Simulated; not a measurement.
# Rh2TbGe2, PBE: a self-consistent calculation at fixed positions

Program: an electronic-structure code (development build), plane waves with its own PAW datasets. The cell is a slab in vacuum. It was generated, and needn't be a real material.

## Input

Lengths are in Å, energies in eV and positions fractional. Keys for the starting density, mixing and convergence are left out.

```yaml
crystal:
  lattice:
    - [6.130477, 0.0, 0.0]
    - [1.570135, -3.926883, 0.0]
    - [0.0, 0.0, 19.76913442]
  atoms:
    - { symbol: Rh, position: [0.551302, 0.241298, 0.45809181] }
    - { symbol: Rh, position: [0.656658, 0.688526, 0.55408499] }
    - { symbol: Tb, position: [0.110299, 0.899315, 0.49241783] }
    - { symbol: Ge, position: [0.502775, 0.287836, 0.57003682] }
    - { symbol: Ge, position: [0.774054, 0.608546, 0.42996319] }
kpoints:
  mp_grid: { grid: [3, 5, 1], shift: [0.5, 0.0, 0.0] }
magnetization:
  spin_polarized: false
scf:
  occupations: { method: fermi_dirac }
  lower_state_search: "off"
hamiltonian:
  pseudopotentials: { kind: paw }
  xc: pbe
efield:
  axis: 3
  dipole_correction: true
  amplitude: -0.109
basis:
  ecutwfc: 420
```

## Result

- Free energy: -31334.0329 eV per cell, -6266.8066 eV per atom (its zero depends on the PAW datasets)
- Energy extrapolated to zero smearing: -31333.5583 eV per cell
- Valence electrons: 81
- k-points at the start of the run: 8
- Spin: not polarised

Electrons near each atom are the smooth valence density's integral over a sphere (radii in Å: Rh 1.40, Tb 1.40, Ge 1.40). The spheres may overlap, only waves up to 11 Å⁻¹ are summed, and the values aren't ionic charges.

| Atom | Electrons |
|---|---|
| Rh 1 | 16.35 |
| Rh 2 | 16.37 |
| Tb 3 | 16.76 |
| Ge 4 | 13.44 |
| Ge 5 | 12.93 |

Long-wave Fourier components of the smooth valence density, as the integral over the cell of the density times exp(-iG·r), in electrons:

| h k l | d, Å | Re | Im |
|---|---|---|---|
| 0 0 1 | 19.769 | -75.8 | 0.36 |
| 0 0 2 | 9.885 | 61.5 | -0.36 |
| 0 0 3 | 6.590 | -41.7 | -0.21 |
| 1 0 0 | 5.692 | -20.5 | 19.3 |
| 1 0 1 | 5.470 | 20.2 | -22.8 |
| 1 0 -1 | 5.470 | 16.6 | -11.4 |
| 0 0 4 | 4.942 | 20.7 | 1.38 |
| 1 0 2 | 4.933 | -15.4 | 21.0 |
| 1 0 -2 | 4.933 | -9.68 | 1.15 |
| 1 0 3 | 4.308 | 7.32 | -14.3 |
| 1 0 -3 | 4.308 | 1.37 | 9.02 |
| 1 1 0 | 4.000 | 4.55 | 4.25 |
| 0 0 5 | 3.954 | -2.36 | -3.00 |
| 0 1 0 | 3.927 | -4.26 | 3.44 |

This state isn't known to be the ground state. Spin polarisation was switched off, and a magnetic state may lie much lower.
